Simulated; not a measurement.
# ThGe, a composed functional: a self-consistent calculation at fixed positions

Program: an electronic-structure code (development build), plane waves with its own PAW datasets. The cell matches entry 1537914 of the Crystallography Open Database, at 1.023 times its volume per atom.

## Input

Lengths are in Å, energies in eV and positions fractional. Keys for the starting density, mixing and convergence are left out.

```yaml
crystal:
  lattice:
    - [0.0, 3.04611359, 3.04611359]
    - [3.04611359, 0.0, 3.04611359]
    - [3.04611359, 3.04611359, 0.0]
  atoms:
    - { symbol: Th, position: [0.5, 0.5, 0.5] }
    - { symbol: Ge, position: [0.0, 0.0, 0.0] }
kpoints:
  mp_grid: { grid: [5, 5, 5], shift: [0.0, 0.0, 0.0] }
magnetization:
  spin_polarized: false
scf:
  occupations: { method: methfessel_paxton, width: 0.1304 }
  lower_state_search: "off"
hamiltonian:
  pseudopotentials: { kind: paw }
  xc: { exchange: b88, correlation: pbe }
basis:
  ecutwfc: 420
```

## Result

- Free energy: -17591.1136 eV per cell, -8795.5568 eV per atom (its zero depends on the PAW datasets)
- Energy extrapolated to zero smearing: -17591.1131 eV per cell
- Valence electrons: 26
- k-points at the start of the run: 10
- Spin: not polarised

Electrons near each atom are the smooth valence density's integral over a sphere (radii in Å: Th 1.40, Ge 1.40). The spheres may overlap, only waves up to 11 Å⁻¹ are summed, and the values aren't ionic charges.

| Atom | Electrons |
|---|---|
| Th 1 | 8.47 |
| Ge 2 | 13.09 |

Long-wave Fourier components of the smooth valence density, as its integral over the cell times exp(-iG·r), in electrons:

| h k l | d, Å | Re | Im |
|---|---|---|---|
| 0 0 1 | 3.517 | 5.60 | 0.00 |
| 0 1 0 | 3.517 | 5.60 | 0.00 |
| 1 0 0 | 3.517 | 5.60 | 0.00 |
| 1 1 1 | 3.517 | 5.60 | 0.00 |
| 0 1 1 | 3.046 | 13.7 | 0.00 |
| 1 0 1 | 3.046 | 13.7 | 0.00 |
| 1 1 0 | 3.046 | 13.7 | 0.00 |
| 0 1 -1 | 2.154 | 9.17 | 0.00 |
| 1 0 -1 | 2.154 | 9.17 | 0.00 |
| 1 1 2 | 2.154 | 9.17 | 0.00 |
| 1 2 1 | 2.154 | 9.17 | 0.00 |
| 1 -1 0 | 2.154 | 9.17 | 0.00 |
| 2 1 1 | 2.154 | 9.17 | 0.00 |
| 0 1 2 | 1.837 | 6.09 | 0.00 |

This state isn't known to be the ground state.
